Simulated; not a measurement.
# Ba2O6NH3, r2SCAN: a self-consistent calculation at fixed positions

Program: an electronic-structure code (development build), plane waves with its own PAW datasets. The cell is strained, with displaced atoms. It was generated, and needn't be a real material.

## Input

Lengths are in Å, energies in eV and positions fractional. Keys for the starting density, mixing and convergence are left out.

```yaml
crystal:
  lattice:
    - [3.242942, 5.762041, -0.000974]
    - [-3.526934, 5.926004, -0.177255]
    - [0.097057, -0.056655, 3.830432]
  atoms:
    - { symbol: Ba, position: [0.333619, 0.344169, 0.978978] }
    - { symbol: Ba, position: [0.659748, 0.676594, 0.00587] }
    - { symbol: O, position: [0.193058, 0.98474, 0.005275] }
    - { symbol: O, position: [0.00145, 0.824111, 0.003994] }
    - { symbol: O, position: [0.81481, 0.171924, 0.008304] }
    - { symbol: "N", position: [0.985106, 0.007509, 0.971578] }
    - { symbol: O, position: [0.459842, 0.54399, 0.502715] }
    - { symbol: O, position: [0.560868, 0.008992, 0.505949] }
    - { symbol: O, position: [0.989841, 0.447427, 0.494638] }
    - { symbol: H, position: [0.306021, 0.688191, 0.504895] }
    - { symbol: H, position: [0.728726, 0.986606, 0.524856] }
    - { symbol: H, position: [0.998847, 0.319274, 0.505373] }
kpoints:
  mp_grid: { grid: [3, 3, 5], shift: [0.5, 0.0, 0.5] }
magnetization:
  spin_polarized: false
scf:
  occupations: { method: fermi_dirac }
  lower_state_search: "off"
hamiltonian:
  pseudopotentials: { kind: paw }
  xc: r2scan
basis:
  ecutwfc: 500
```

## Result

- Free energy: -15775.7413 eV per cell, -1314.6451 eV per atom (its zero depends on the PAW datasets)
- Energy extrapolated to zero smearing: -15775.7413 eV per cell
- Valence electrons: 64
- k-points at the start of the run: 23
- Spin: not polarised

Electrons near each atom are the smooth valence density's integral over a sphere (radii in Å: Ba 1.40, O 0.95, N 1.02, H 0.66). The spheres may overlap, only waves up to 11 Å⁻¹ are summed, and the values aren't ionic charges.

| Atom | Electrons |
|---|---|
| Ba 1 | 7.38 |
| Ba 2 | 7.39 |
| O 3 | 5.92 |
| O 4 | 6.09 |
| O 5 | 6.29 |
| N 6 | 7.16 |
| O 7 | 5.82 |
| O 8 | 5.77 |
| O 9 | 5.97 |
| H 10 | 0.97 |
| H 11 | 0.89 |
| H 12 | 1.40 |

Long-wave Fourier components of the smooth valence density, as its integral over the cell times exp(-iG·r), in electrons:

| h k l | d, Å | Re | Im |
|---|---|---|---|
| 0 1 0 | 5.972 | 2.48 | 0.39 |
| 1 1 0 | 5.837 | 3.27 | 1.06 |
| 1 0 0 | 5.732 | 1.65 | 1.13 |
| 0 0 1 | 3.825 | 10.9 | 0.78 |
| 1 2 0 | 3.443 | 7.87 | 3.55 |
| 1 -1 0 | 3.379 | 6.00 | 2.84 |
| 0 1 -1 | 3.311 | 12.1 | 0.84 |
| 2 1 0 | 3.305 | 4.79 | -2.76 |
| 1 1 -1 | 3.242 | 12.8 | 0.42 |
| 1 0 1 | 3.225 | 11.6 | -1.19 |
| 1 1 1 | 3.159 | 11.1 | 0.58 |
| 1 0 -1 | 3.140 | 10.6 | -0.55 |
| 0 1 1 | 3.139 | 12.7 | 1.46 |
| 0 2 0 | 2.986 | 10.6 | 0.96 |

This state isn't known to be the ground state.
